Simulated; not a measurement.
# Ge2O8Cd2Li4, a composed functional: a self-consistent calculation at fixed positions

Program: an electronic-structure code (development build), plane waves with its own PAW datasets. The cell is strained, with displaced atoms. It was generated, and needn't be a real material. It carries a charge of +2 e.

## Input

Lengths are in Å, energies in eV and positions fractional. Keys for the starting density, mixing and convergence are left out.

```yaml
crystal:
  lattice:
    - [6.626628, 0.097328, 0.108998]
    - [0.080178, 5.456159, -0.032818]
    - [0.084211, -0.030778, 5.198266]
  atoms:
    - { symbol: Ge, position: [0.491019, 0.18459, 0.004961] }
    - { symbol: Ge, position: [0.002877, 0.810729, 0.502505] }
    - { symbol: O, position: [0.500918, 0.19782, 0.383692] }
    - { symbol: O, position: [0.001616, 0.808822, 0.891681] }
    - { symbol: O, position: [0.288915, 0.345387, 0.890498] }
    - { symbol: O, position: [0.208693, 0.667569, 0.40674] }
    - { symbol: O, position: [0.722114, 0.338417, 0.893998] }
    - { symbol: O, position: [0.782362, 0.665512, 0.386707] }
    - { symbol: Cd, position: [0.0008, 0.177241, 0.000771] }
    - { symbol: Cd, position: [0.508406, 0.820511, 0.515488] }
    - { symbol: Li, position: [0.256712, 0.33828, 0.510701] }
    - { symbol: Li, position: [0.241176, 0.663291, 0.010046] }
    - { symbol: Li, position: [0.745951, 0.323856, 0.500787] }
    - { symbol: Li, position: [0.758347, 0.666491, 0.005584] }
    - { symbol: O, position: [0.004897, 0.171931, 0.44755] }
    - { symbol: O, position: [0.498559, 0.846998, 0.948479] }
kpoints:
  mp_grid: { grid: [3, 4, 4], shift: [0.5, 0.0, 0.0] }
magnetization:
  spin_polarized: false
scf:
  occupations: { method: methfessel_paxton, width: 0.0307 }
  lower_state_search: "off"
hamiltonian:
  pseudopotentials: { kind: paw }
  xc:
    exchange: { pbe: { weight: 1.0, kappa: 0.589, mu: 0.1891 } }
    correlation: pbe
total_charge: 2
basis:
  ecutwfc: 420
```

## Result

- Free energy: -30351.5713 eV per cell, -1896.9732 eV per atom (its zero depends on the PAW datasets)
- Energy extrapolated to zero smearing: -30351.5712 eV per cell
- Valence electrons: 126
- k-points at the start of the run: 26
- Spin: not polarised

Electrons near each atom are the smooth valence density's integral over a sphere (radii in Å: Ge 1.40, O 0.95, Cd 1.40, Li 1.40). The spheres may overlap, only waves up to 11 Å⁻¹ are summed, and the values aren't ionic charges.

| Atom | Electrons |
|---|---|
| Ge 1 | 14.15 |
| Ge 2 | 14.36 |
| O 3 | 5.55 |
| O 4 | 5.56 |
| O 5 | 5.71 |
| O 6 | 5.79 |
| O 7 | 5.60 |
| O 8 | 5.64 |
| Cd 9 | 18.74 |
| Cd 10 | 18.71 |
| Li 11 | 3.81 |
| Li 12 | 3.72 |
| Li 13 | 3.70 |
| Li 14 | 3.74 |
| O 15 | 5.49 |
| O 16 | 5.55 |

Long-wave Fourier components of the smooth valence density, as the integral over the cell of the density times exp(-iG·r), in electrons:

| h k l | d, Å | Re | Im |
|---|---|---|---|
| 1 0 0 | 6.622 | 0.38 | -0.18 |
| 0 1 0 | 5.454 | 17.3 | 0.08 |
| 0 0 1 | 5.196 | 0.08 | 1.34 |
| 1 1 0 | 4.273 | -1.48 | -2.98 |
| 1 0 1 | 4.155 | 5.11 | -1.30 |
| 1 -1 0 | 4.150 | 0.52 | 3.29 |
| 1 0 -1 | 4.024 | 3.84 | -0.31 |
| 0 1 -1 | 3.786 | 0.73 | -38.1 |
| 0 1 1 | 3.738 | 0.95 | -37.1 |
| 1 1 1 | 3.319 | 4.93 | 1.18 |
| 2 0 0 | 3.311 | 41.9 | -1.06 |
| 1 -1 1 | 3.292 | 2.17 | 0.45 |
| 1 1 -1 | 3.282 | 2.80 | -2.32 |
| 1 -1 -1 | 3.196 | 6.03 | -1.87 |

This state isn't known to be the ground state.
